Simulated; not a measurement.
# Mn2Te2S, a composed functional: a self-consistent calculation at fixed positions

Program: an electronic-structure code (development build), plane waves with its own PAW datasets. The cell is a known structure type with other elements put in, then strained and with its atoms displaced. It was generated, and needn't be a real material.

## Input

Lengths are in Å, energies in eV and positions fractional. Keys for the starting density, mixing and convergence are left out.

```yaml
crystal:
  lattice:
    - [3.802289, 0.062736, 0.034749]
    - [-1.846814, 3.330828, -0.039701]
    - [-1.801885, 1.029157, 9.580236]
  atoms:
    - { symbol: Mn, position: [0.098539, 0.873501, 0.323527], spin: 4.5 }
    - { symbol: Mn, position: [0.88773, 0.097226, 0.676175], spin: 4.5 }
    - { symbol: Te, position: [0.699721, 0.295847, 0.150721] }
    - { symbol: Te, position: [0.299527, 0.728969, 0.859384] }
    - { symbol: S, position: [0.507558, 0.512799, 0.496434] }
kpoints:
  mp_grid: { grid: [3, 3, 1], shift: [0, 0, 0] }
magnetization:
  spin_polarized: true
scf:
  occupations: { method: fermi_dirac, width: 0.1371 }
hamiltonian:
  pseudopotentials: { kind: paw }
  xc: { exchange: pbe, correlation: pbe, exx: { coeff: 0.325 } }
basis:
  ecutwfc: 420
```

## Result

The hybrid ran on the mesh above. Its free energy and density were then corrected to a 5×5×2 mesh, by adding the change that a PBE run showed between the two meshes.

- Free energy: -22671.5009 eV per cell, -4534.3002 eV per atom (its zero depends on the PAW datasets)
- Valence electrons: 68
- k-points at the start of the run: 5
- Spin: collinear
- Total spin moment of the cell: about 8.1 μB

Electrons near each atom are the smooth valence density's integral over a sphere (radii in Å: Mn 1.40, Te 1.40, S 1.32). The spheres may overlap, only waves up to 11 Å⁻¹ are summed, and the values aren't ionic charges. The spin moments are the program's own, from other spheres that don't overlap.

| Atom | Electrons | Spin moment, μB |
|---|---|---|
| Mn 1 | 13.83 | 4.43 |
| Mn 2 | 13.75 | 4.50 |
| Te 3 | 14.09 | -0.33 |
| Te 4 | 14.05 | -0.37 |
| S 5 | 5.27 | -0.04 |

Long-wave Fourier components of the smooth valence density, as its integral over the cell times exp(-iG·r), in electrons:

| h k l | d, Å | Re | Im |
|---|---|---|---|
| 0 0 1 | 9.603 | 0.01 | -0.72 |
| 0 0 2 | 4.802 | -17.3 | 0.60 |
| 0 1 0 | 3.343 | 9.18 | 2.13 |
| 1 0 0 | 3.337 | 7.73 | 0.88 |
| 0 1 1 | 3.263 | -9.90 | 2.28 |
| 1 0 -1 | 3.262 | -11.6 | -0.67 |
| 1 -1 -1 | 3.234 | 11.2 | -1.17 |
| 0 0 3 | 3.201 | -0.23 | 1.59 |
| 1 -1 0 | 3.197 | -9.80 | -1.51 |
| 0 1 -1 | 3.061 | -3.89 | -2.63 |
| 1 0 1 | 3.052 | -5.15 | -1.23 |
| 1 -1 -2 | 2.948 | -2.90 | 2.79 |
| 1 0 -2 | 2.888 | -36.9 | -1.59 |
| 0 1 2 | 2.886 | -37.9 | 0.50 |

This state isn't known to be the ground state.
